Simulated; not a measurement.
# Si8Li4Ca4, a composed functional: a self-consistent calculation at fixed positions

Program: an electronic-structure code (development build), plane waves with its own PAW datasets. The cell is strained, with displaced atoms. It was generated, and needn't be a real material.

## Input

Lengths are in Å, energies in eV and positions fractional. Keys for the starting density, mixing and convergence are left out.

```yaml
crystal:
  lattice:
    - [7.908156, -0.043856, 0.00226]
    - [-0.020884, 3.730656, -0.009385]
    - [0.003027, -0.026401, 10.642927]
  atoms:
    - { symbol: Si, position: [0.225757, 0.240614, 0.432781] }
    - { symbol: Si, position: [0.271698, 0.747379, 0.931625] }
    - { symbol: Si, position: [0.728281, 0.242408, 0.063382] }
    - { symbol: Si, position: [0.770254, 0.739518, 0.562426] }
    - { symbol: Li, position: [0.994349, 0.259017, 0.616345] }
    - { symbol: Li, position: [0.512961, 0.744591, 0.110542] }
    - { symbol: Li, position: [0.492814, 0.240344, 0.884779] }
    - { symbol: Li, position: [0.007527, 0.757456, 0.388705] }
    - { symbol: Si, position: [0.662438, 0.243517, 0.669611] }
    - { symbol: Si, position: [0.835055, 0.725033, 0.170662] }
    - { symbol: Si, position: [0.164092, 0.262828, 0.828571] }
    - { symbol: Si, position: [0.333324, 0.748989, 0.326834] }
    - { symbol: Ca, position: [0.133592, 0.247459, 0.133444] }
    - { symbol: Ca, position: [0.366841, 0.744005, 0.643182] }
    - { symbol: Ca, position: [0.624969, 0.25542, 0.362626] }
    - { symbol: Ca, position: [0.859981, 0.748278, 0.864175] }
kpoints:
  mp_grid: { grid: [3, 5, 2], shift: [0.5, 0.5, 0.5] }
magnetization:
  spin_polarized: false
scf:
  occupations: { method: fermi_dirac }
  lower_state_search: "off"
hamiltonian:
  pseudopotentials: { kind: paw }
  xc: { exchange: { rpw86: 0.45, pbe: 0.55 }, correlation: pbe }
basis:
  ecutwfc: 420
```

## Result

- Free energy: -13258.4158 eV per cell, -828.6510 eV per atom (its zero depends on the PAW datasets)
- Energy extrapolated to zero smearing: -13258.3260 eV per cell
- Valence electrons: 84
- k-points at the start of the run: 15
- Spin: not polarised

Electrons near each atom are the smooth valence density's integral over a sphere (radii in Å: Si 1.40, Li 1.40, Ca 1.40). The spheres may overlap, only waves up to 11 Å⁻¹ are summed, and the values aren't ionic charges.

| Atom | Electrons |
|---|---|
| Si 1 | 3.44 |
| Si 2 | 3.48 |
| Si 3 | 3.46 |
| Si 4 | 3.43 |
| Li 5 | 2.84 |
| Li 6 | 2.87 |
| Li 7 | 2.87 |
| Li 8 | 2.86 |
| Si 9 | 3.44 |
| Si 10 | 3.44 |
| Si 11 | 3.47 |
| Si 12 | 3.45 |
| Ca 13 | 8.48 |
| Ca 14 | 8.48 |
| Ca 15 | 8.48 |
| Ca 16 | 8.48 |

Long-wave Fourier components of the smooth valence density, as its integral over the cell times exp(-iG·r), in electrons:

| h k l | d, Å | Re | Im |
|---|---|---|---|
| 0 0 1 | 10.643 | 0.52 | 0.42 |
| 1 0 0 | 7.908 | -0.62 | -0.04 |
| 1 0 1 | 6.349 | 8.34 | 0.05 |
| 1 0 -1 | 6.346 | 8.38 | 0.29 |
| 0 0 2 | 5.321 | -2.03 | 0.23 |
| 1 0 2 | 4.416 | -6.88 | 0.07 |
| 1 0 -2 | 4.414 | 8.36 | 1.08 |
| 2 0 0 | 3.954 | -5.32 | -0.48 |
| 0 1 0 | 3.730 | -0.73 | -0.02 |
| 2 0 1 | 3.707 | -16.7 | -0.62 |
| 2 0 -1 | 3.706 | 14.9 | 0.88 |
| 0 0 3 | 3.548 | 0.71 | -0.99 |
| 0 1 -1 | 3.526 | 10.7 | 0.20 |
| 0 1 1 | 3.515 | -10.3 | 0.00 |

This state isn't known to be the ground state.
